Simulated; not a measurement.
# Fe10Si6, RPBE +U: a self-consistent calculation at fixed positions

Program: an electronic-structure code (development build), plane waves with its own PAW datasets. The cell matches entry 9016187 of the Crystallography Open Database, at 1.046 times its volume per atom.

## Input

Lengths are in Å, energies in eV and positions fractional. Keys for the starting density, mixing and convergence are left out.

```yaml
crystal:
  lattice:
    - [6.8042201, 0.0, 0.0]
    - [-3.40211005, 5.8926225, 0.0]
    - [0.0, 0.0, 4.74654014]
  atoms:
    - { symbol: Fe, position: [0.33333, 0.66667, 0.0] }
    - { symbol: Fe, position: [0.66666, 0.33333, 0.5] }
    - { symbol: Fe, position: [0.66667, 0.33333, 0.0] }
    - { symbol: Fe, position: [0.33334, 0.66667, 0.5] }
    - { symbol: Fe, position: [0.2294, 0.0, 0.25] }
    - { symbol: Fe, position: [0.2294, 0.2294, 0.75] }
    - { symbol: Fe, position: [0.0, 0.2294, 0.25] }
    - { symbol: Fe, position: [0.7706, 0.0, 0.75] }
    - { symbol: Fe, position: [0.7706, 0.7706, 0.25] }
    - { symbol: Fe, position: [0.0, 0.7706, 0.75] }
    - { symbol: Si, position: [0.604, 0.0, 0.25] }
    - { symbol: Si, position: [0.604, 0.604, 0.75] }
    - { symbol: Si, position: [0.0, 0.604, 0.25] }
    - { symbol: Si, position: [0.396, 0.0, 0.75] }
    - { symbol: Si, position: [0.396, 0.396, 0.25] }
    - { symbol: Si, position: [0.0, 0.396, 0.75] }
kpoints:
  mp_grid: { grid: [3, 3, 4], shift: [0.0, 0.0, 0.0] }
magnetization:
  spin_polarized: false
scf:
  occupations: { method: fermi_dirac, width: 0.0596 }
  lower_state_search: "off"
hamiltonian:
  pseudopotentials: { kind: paw }
  xc: rpbe
  hubbard:
    projectors: all-electron-ortho-atomic
    sites: [{ species: Fe, l: d, u_eff: 5.75 }]
basis:
  ecutwfc: 420
```

## Result

- Free energy: -48635.5649 eV per cell, -3039.7228 eV per atom (its zero depends on the PAW datasets)
- Energy extrapolated to zero smearing: -48635.4921 eV per cell
- Valence electrons: 184
- k-points at the start of the run: 9
- Spin: not polarised

Electrons near each atom are the smooth valence density's integral over a sphere (radii in Å: Fe 1.40, Si 1.40). The spheres may overlap, only waves up to 11 Å⁻¹ are summed, and the values aren't ionic charges.

| Atom | Electrons |
|---|---|
| Fe 1 | 16.39 |
| Fe 2 | 16.39 |
| Fe 3 | 16.39 |
| Fe 4 | 16.39 |
| Fe 5 | 15.85 |
| Fe 6 | 15.85 |
| Fe 7 | 15.85 |
| Fe 8 | 15.85 |
| Fe 9 | 15.85 |
| Fe 10 | 15.85 |
| Si 11 | 3.91 |
| Si 12 | 3.91 |
| Si 13 | 3.91 |
| Si 14 | 3.91 |
| Si 15 | 3.91 |
| Si 16 | 3.91 |

Eigenvalues of the Hubbard occupation matrices (for one spin):

- Fe 1 3d: 0.46 0.46 0.85 0.85 0.93
- Fe 2 3d: 0.46 0.46 0.85 0.85 0.93
- Fe 3 3d: 0.46 0.46 0.85 0.85 0.93
- Fe 4 3d: 0.46 0.46 0.85 0.85 0.93
- Fe 5 3d: 0.32 0.39 0.90 0.92 0.94
- Fe 6 3d: 0.32 0.39 0.90 0.92 0.94
- Fe 7 3d: 0.32 0.39 0.90 0.92 0.94
- Fe 8 3d: 0.32 0.39 0.90 0.92 0.94
- Fe 9 3d: 0.32 0.39 0.90 0.92 0.94
- Fe 10 3d: 0.32 0.39 0.90 0.92 0.94

Long-wave Fourier components of the smooth valence density, as its integral over the cell times exp(-iG·r), in electrons:

| h k l | d, Å | Re | Im |
|---|---|---|---|
| 0 1 0 | 5.893 | 4.18 | 0.00 |
| 1 0 0 | 5.893 | 4.18 | 0.00 |
| 1 -1 0 | 5.893 | 4.18 | 0.00 |
| 1 1 0 | 3.402 | 28.0 | 0.00 |
| 1 -2 0 | 3.402 | 28.0 | 0.00 |
| 2 -1 0 | 3.402 | 28.0 | 0.00 |
| 0 2 0 | 2.946 | -40.9 | 0.00 |
| 2 0 0 | 2.946 | -40.9 | 0.00 |
| 2 -2 0 | 2.946 | -40.9 | 0.00 |
| 1 1 1 | 2.765 | -34.0 | 0.00 |
| 1 1 -1 | 2.765 | 34.0 | 0.00 |
| 1 -2 1 | 2.765 | -34.0 | 0.00 |
| 1 -2 -1 | 2.765 | 34.0 | 0.00 |
| 2 -1 1 | 2.765 | 34.0 | 0.00 |

A later search on this cell and these settings reached a lower state, so the state above isn't the ground state.
